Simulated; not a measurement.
# K4Se2Br12Cl, r2SCAN: a self-consistent calculation at fixed positions

Program: an electronic-structure code (development build), plane waves with its own PAW datasets. The cell is a crystal's, with a point defect. It was generated, and needn't be a real material.

## Input

Lengths are in Å, energies in eV and positions fractional. Keys for the starting density, mixing and convergence are left out.

```yaml
crystal:
  lattice:
    - [-5.436148, 11.031603, 5.214743]
    - [5.330963, -0.018118, 5.145794]
    - [5.259704, 5.401009, 0.053142]
  atoms:
    - { symbol: K, position: [0.13918, 0.356164, 0.276534] }
    - { symbol: K, position: [0.641646, 0.904482, 0.230456] }
    - { symbol: K, position: [0.401383, 0.152972, 0.674385] }
    - { symbol: K, position: [0.888936, 0.622826, 0.713773] }
    - { symbol: Se, position: [0.988787, 0.986332, 0.987013] }
    - { symbol: Se, position: [0.518005, 0.506583, 0.047146] }
    - { symbol: Br, position: [0.369426, 0.565684, 0.246082] }
    - { symbol: Br, position: [0.890242, 0.13415, 0.247331] }
    - { symbol: Br, position: [0.13899, 0.891094, 0.242136] }
    - { symbol: Br, position: [0.621073, 0.352712, 0.275642] }
    - { symbol: Br, position: [0.114662, 0.866286, 0.770307] }
    - { symbol: Br, position: [0.620314, 0.360154, 0.745213] }
    - { symbol: Br, position: [0.374307, 0.63975, 0.763013] }
    - { symbol: Br, position: [0.868992, 0.123326, 0.701371] }
    - { symbol: Br, position: [0.140627, 0.393312, 0.701407] }
    - { symbol: Br, position: [0.623568, 0.873307, 0.788142] }
    - { symbol: Br, position: [0.378748, 0.127008, 0.235196] }
    - { symbol: Br, position: [0.877244, 0.585979, 0.279035] }
    - { symbol: Cl, position: [0.221755, 0.732589, 0.532071] }
kpoints:
  mp_grid: { grid: [2, 3, 3], shift: [0.0, 0.0, 0.5] }
magnetization:
  spin_polarized: false
scf:
  occupations: { method: fermi_dirac, width: 0.0416 }
  lower_state_search: "off"
hamiltonian:
  pseudopotentials: { kind: paw }
  xc: r2scan
basis:
  ecutwfc: 500
```

## Result

- Free energy: -51737.3519 eV per cell, -2723.0185 eV per atom (its zero depends on the PAW datasets)
- Energy extrapolated to zero smearing: -51737.3334 eV per cell
- Valence electrons: 159
- k-points at the start of the run: 10
- Spin: not polarised

Electrons near each atom are the smooth valence density's integral over a sphere (radii in Å: K 1.40, Se 1.40, Br 1.40, Cl 1.28). The spheres may overlap, only waves up to 11 Å⁻¹ are summed, and the values aren't ionic charges.

| Atom | Electrons |
|---|---|
| K 1 | 7.79 |
| K 2 | 7.77 |
| K 3 | 7.80 |
| K 4 | 7.77 |
| Se 5 | 14.66 |
| Se 6 | 14.90 |
| Br 7 | 6.16 |
| Br 8 | 6.05 |
| Br 9 | 6.01 |
| Br 10 | 6.08 |
| Br 11 | 6.11 |
| Br 12 | 6.04 |
| Br 13 | 6.04 |
| Br 14 | 5.99 |
| Br 15 | 6.12 |
| Br 16 | 6.06 |
| Br 17 | 6.04 |
| Br 18 | 5.99 |
| Cl 19 | 6.27 |

Long-wave Fourier components of the smooth valence density, as its integral over the cell times exp(-iG·r), in electrons:

| h k l | d, Å | Re | Im |
|---|---|---|---|
| 1 0 0 | 12.387 | 0.45 | -4.36 |
| 1 0 1 | 6.458 | -3.55 | 13.5 |
| 0 1 1 | 6.388 | -2.08 | 6.60 |
| 0 1 0 | 6.238 | -1.25 | 1.67 |
| 2 0 0 | 6.194 | 23.4 | -2.97 |
| 1 -1 0 | 6.141 | 21.7 | -1.94 |
| 1 1 1 | 6.117 | 22.8 | -2.53 |
| 0 0 1 | 6.035 | 14.6 | -3.04 |
| 2 0 1 | 5.461 | 24.3 | -3.13 |
| 1 -1 -1 | 5.321 | 26.0 | 9.51 |
| 1 1 0 | 5.136 | 25.3 | 8.34 |
| 2 -1 0 | 4.977 | -0.92 | 5.05 |
| 2 1 1 | 4.881 | -3.05 | 11.6 |
| 1 0 -1 | 4.769 | -2.79 | 3.80 |

This state isn't known to be the ground state.
